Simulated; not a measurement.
# Ag2Li4Pb2, r2SCAN: a self-consistent calculation at fixed positions

Program: an electronic-structure code (development build), plane waves with its own PAW datasets. The cell is strained, with displaced atoms. It was generated, and needn't be a real material.

## Input

Lengths are in Å, energies in eV and positions fractional. Keys for the starting density, mixing and convergence are left out.

```yaml
crystal:
  lattice:
    - [-3.313843, 0.002635, 3.30616]
    - [3.314886, 0.004602, 3.307204]
    - [0.001966, 6.625868, 0.007237]
  atoms:
    - { symbol: Ag, position: [0.999494, 0.491225, 0.768129] }
    - { symbol: Ag, position: [0.48404, 0.019349, 0.296676] }
    - { symbol: Li, position: [0.933231, 0.465218, 0.248304] }
    - { symbol: Li, position: [0.510643, 0.957861, 0.7803] }
    - { symbol: Pb, position: [0.996587, 0.978308, 0.987807] }
    - { symbol: Pb, position: [0.541473, 0.502437, 0.470661] }
    - { symbol: Li, position: [0.904478, 0.990221, 0.477908] }
    - { symbol: Li, position: [0.521427, 0.517277, 0.049872] }
kpoints:
  mp_grid: { grid: [4, 4, 3], shift: [0.5, 0.5, 0.0] }
magnetization:
  spin_polarized: false
scf:
  occupations: { method: fermi_dirac }
  lower_state_search: "off"
hamiltonian:
  pseudopotentials: { kind: paw }
  xc: r2scan
basis:
  ecutwfc: 500
```

## Result

- Free energy: -39870.9360 eV per cell, -4983.8670 eV per atom (its zero depends on the PAW datasets)
- Energy extrapolated to zero smearing: -39870.8941 eV per cell
- Valence electrons: 78
- k-points at the start of the run: 24
- Spin: not polarised

Electrons near each atom are the smooth valence density's integral over a sphere (radii in Å: Ag 1.40, Li 1.40, Pb 1.40). The spheres may overlap, only waves up to 11 Å⁻¹ are summed, and the values aren't ionic charges.

| Atom | Electrons |
|---|---|
| Ag 1 | 18.11 |
| Ag 2 | 18.26 |
| Li 3 | 2.92 |
| Li 4 | 2.68 |
| Pb 5 | 12.19 |
| Pb 6 | 12.29 |
| Li 7 | 2.84 |
| Li 8 | 2.68 |

Long-wave Fourier components of the smooth valence density, as the integral over the cell of the density times exp(-iG·r), in electrons:

| h k l | d, Å | Re | Im |
|---|---|---|---|
| 0 0 1 | 6.626 | -2.46 | -1.87 |
| 0 1 0 | 4.683 | -0.21 | -0.71 |
| 1 0 0 | 4.681 | -0.14 | 4.16 |
| 0 1 1 | 3.828 | 6.94 | -19.9 |
| 1 0 1 | 3.825 | 20.0 | 24.7 |
| 1 0 -1 | 3.821 | 20.0 | -29.9 |
| 0 1 -1 | 3.820 | 10.7 | 23.4 |
| 1 -1 0 | 3.314 | -10.6 | -4.03 |
| 0 0 2 | 3.313 | -8.82 | 14.9 |
| 1 1 0 | 3.307 | -10.9 | -2.27 |
| 1 -1 -1 | 2.965 | 6.61 | 3.11 |
| 1 -1 1 | 2.963 | -2.15 | -1.26 |
| 1 1 1 | 2.961 | 2.21 | -0.88 |
| 1 1 -1 | 2.956 | 2.57 | 3.60 |

This state isn't known to be the ground state.
